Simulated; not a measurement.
# W2Eu2F8, r2SCAN: a self-consistent calculation at fixed positions

Program: an electronic-structure code (development build), plane waves with its own PAW datasets. The cell is a known structure type with other elements put in, then strained and with its atoms displaced. It was generated, and needn't be a real material.

## Input

Lengths are in Å, energies in eV and positions fractional. Keys for the starting density, mixing and convergence are left out.

```yaml
crystal:
  lattice:
    - [-0.075397, 5.53534, 0.046505]
    - [5.803751, -0.075397, 0.093125]
    - [2.761417, 2.678655, -6.042494]
  atoms:
    - { symbol: W, position: [0.344732, 0.124822, 0.74931] }
    - { symbol: W, position: [0.599852, 0.8527, 0.255206] }
    - { symbol: Eu, position: [0.864968, 0.637875, 0.724617] }
    - { symbol: Eu, position: [0.150864, 0.397559, 0.240218] }
    - { symbol: F, position: [0.215098, 0.357282, 0.549983] }
    - { symbol: F, position: [0.835249, 0.194549, 0.098053] }
    - { symbol: F, position: [0.701253, 0.047112, 0.577068] }
    - { symbol: F, position: [0.529568, 0.697345, 0.114799] }
    - { symbol: F, position: [0.783193, 0.636097, 0.40065] }
    - { symbol: F, position: [0.156983, 0.78091, 0.906883] }
    - { symbol: F, position: [0.295724, 0.914251, 0.422382] }
    - { symbol: F, position: [0.429372, 0.309645, 0.906246] }
kpoints:
  mp_grid: { grid: [4, 4, 3], shift: [0.0, 0.5, 0.0] }
magnetization:
  spin_polarized: false
scf:
  occupations: { method: fermi_dirac }
  lower_state_search: standard
hamiltonian:
  pseudopotentials: { kind: paw }
  xc: r2scan
basis:
  ecutwfc: 500
```

## Result

- Free energy: -44816.3671 eV per cell, -3734.6973 eV per atom (its zero depends on the PAW datasets)
- Energy extrapolated to zero smearing: -44816.1270 eV per cell
- Valence electrons: 118
- k-points at the start of the run: 24
- Spin: not polarised

Electrons near each atom are the smooth valence density's integral over a sphere (radii in Å: W 1.40, Eu 1.40, F 0.96). The spheres may overlap, only waves up to 11 Å⁻¹ are summed, and the values aren't ionic charges.

| Atom | Electrons |
|---|---|
| W 1 | 12.78 |
| W 2 | 13.77 |
| Eu 3 | 14.73 |
| Eu 4 | 14.78 |
| F 5 | 6.81 |
| F 6 | 6.74 |
| F 7 | 6.73 |
| F 8 | 6.97 |
| F 9 | 6.82 |
| F 10 | 6.79 |
| F 11 | 6.85 |
| F 12 | 6.78 |

Long-wave Fourier components of the smooth valence density, as its integral over the cell times exp(-iG·r), in electrons:

| h k l | d, Å | Re | Im |
|---|---|---|---|
| 0 0 1 | 6.109 | -3.76 | -2.74 |
| 0 1 0 | 5.308 | -2.61 | 4.64 |
| 0 1 1 | 5.173 | 2.18 | 1.40 |
| 1 0 0 | 5.074 | -4.43 | -4.82 |
| 1 0 1 | 5.008 | -0.63 | 1.27 |
| 1 -1 0 | 4.059 | 2.40 | 2.71 |
| 1 1 1 | 3.950 | 4.65 | 0.41 |
| 1 -1 1 | 3.397 | 39.3 | 4.42 |
| 0 1 -1 | 3.386 | -7.21 | -6.03 |
| 1 1 0 | 3.372 | -34.0 | 0.68 |
| 1 -1 -1 | 3.365 | -40.2 | -1.40 |
| 1 0 -1 | 3.308 | -5.43 | -5.65 |
| 0 1 2 | 3.282 | -3.14 | -4.14 |
| 1 1 2 | 3.266 | 34.3 | 5.77 |

This state isn't known to be the ground state.
